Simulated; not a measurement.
# Rb2O6C2H2, r2SCAN: a self-consistent calculation at fixed positions

Program: an electronic-structure code (development build), plane waves with its own PAW datasets. The cell is disordered. It was generated, and needn't be a real material.

## Input

Lengths are in Å, energies in eV and positions fractional. Keys for the starting density, mixing and convergence are left out.

```yaml
crystal:
  lattice:
    - [6.053789, -0.100968, 0.042732]
    - [-1.039197, 5.430979, -0.801731]
    - [0.088355, -0.03868, 5.325702]
  atoms:
    - { symbol: Rb, position: [0.098273, 0.809996, 0.03389] }
    - { symbol: Rb, position: [0.350556, 0.423277, 0.469014] }
    - { symbol: O, position: [0.744333, 0.397872, 0.83689] }
    - { symbol: O, position: [0.519144, 0.135948, 0.902811] }
    - { symbol: O, position: [0.915256, 0.761861, 0.530766] }
    - { symbol: O, position: [0.685025, 0.97682, 0.190833] }
    - { symbol: O, position: [0.449682, 0.961445, 0.576643] }
    - { symbol: O, position: [0.987538, 0.247706, 0.876169] }
    - { symbol: C, position: [0.769919, 0.106428, 0.600296] }
    - { symbol: C, position: [0.669846, 0.81826, 0.784218] }
    - { symbol: H, position: [0.843004, 0.341486, 0.340019] }
    - { symbol: H, position: [0.787731, 0.484202, 0.559938] }
kpoints:
  mp_grid: { grid: [3, 4, 4], shift: [0.0, 0.5, 0.0] }
magnetization:
  spin_polarized: false
scf:
  occupations: { method: fermi_dirac }
  lower_state_search: "off"
hamiltonian:
  pseudopotentials: { kind: paw }
  xc: r2scan
basis:
  ecutwfc: 500
```

## Result

- Free energy: -10472.6440 eV per cell, -872.7203 eV per atom (its zero depends on the PAW datasets)
- Energy extrapolated to zero smearing: -10472.5258 eV per cell
- Valence electrons: 64
- k-points at the start of the run: 24
- Spin: not polarised

Electrons near each atom are the smooth valence density's integral over a sphere (radii in Å: Rb 1.40, O 0.95, C 1.06, H 0.66). The spheres may overlap, only waves up to 11 Å⁻¹ are summed, and the values aren't ionic charges.

| Atom | Electrons |
|---|---|
| Rb 1 | 7.48 |
| Rb 2 | 7.46 |
| O 3 | 5.33 |
| O 4 | 5.27 |
| O 5 | 5.37 |
| O 6 | 5.27 |
| O 7 | 5.34 |
| O 8 | 5.33 |
| C 9 | 3.07 |
| C 10 | 3.01 |
| H 11 | 0.45 |
| H 12 | 0.48 |

Long-wave Fourier components of the smooth valence density, as the integral over the cell of the density times exp(-iG·r), in electrons:

| h k l | d, Å | Re | Im |
|---|---|---|---|
| 1 0 0 | 5.928 | -1.65 | 10.9 |
| 0 1 0 | 5.407 | 9.66 | -1.76 |
| 0 0 1 | 5.263 | -0.16 | 11.8 |
| 1 -1 0 | 4.470 | -7.39 | -1.21 |
| 0 1 -1 | 4.096 | -1.99 | -3.13 |
| 1 0 -1 | 3.951 | 10.6 | 3.10 |
| 1 0 1 | 3.921 | 0.09 | 2.02 |
| 1 1 0 | 3.645 | -3.60 | 9.50 |
| 1 -1 1 | 3.628 | -3.73 | -7.43 |
| 0 1 1 | 3.514 | 9.20 | -5.49 |
| 1 -1 -1 | 3.222 | -9.92 | 1.74 |
| 1 1 -1 | 3.159 | -3.01 | -3.80 |
| 2 0 0 | 2.964 | 3.22 | 2.17 |
| 1 1 1 | 2.857 | 12.7 | -5.28 |

This state isn't known to be the ground state.
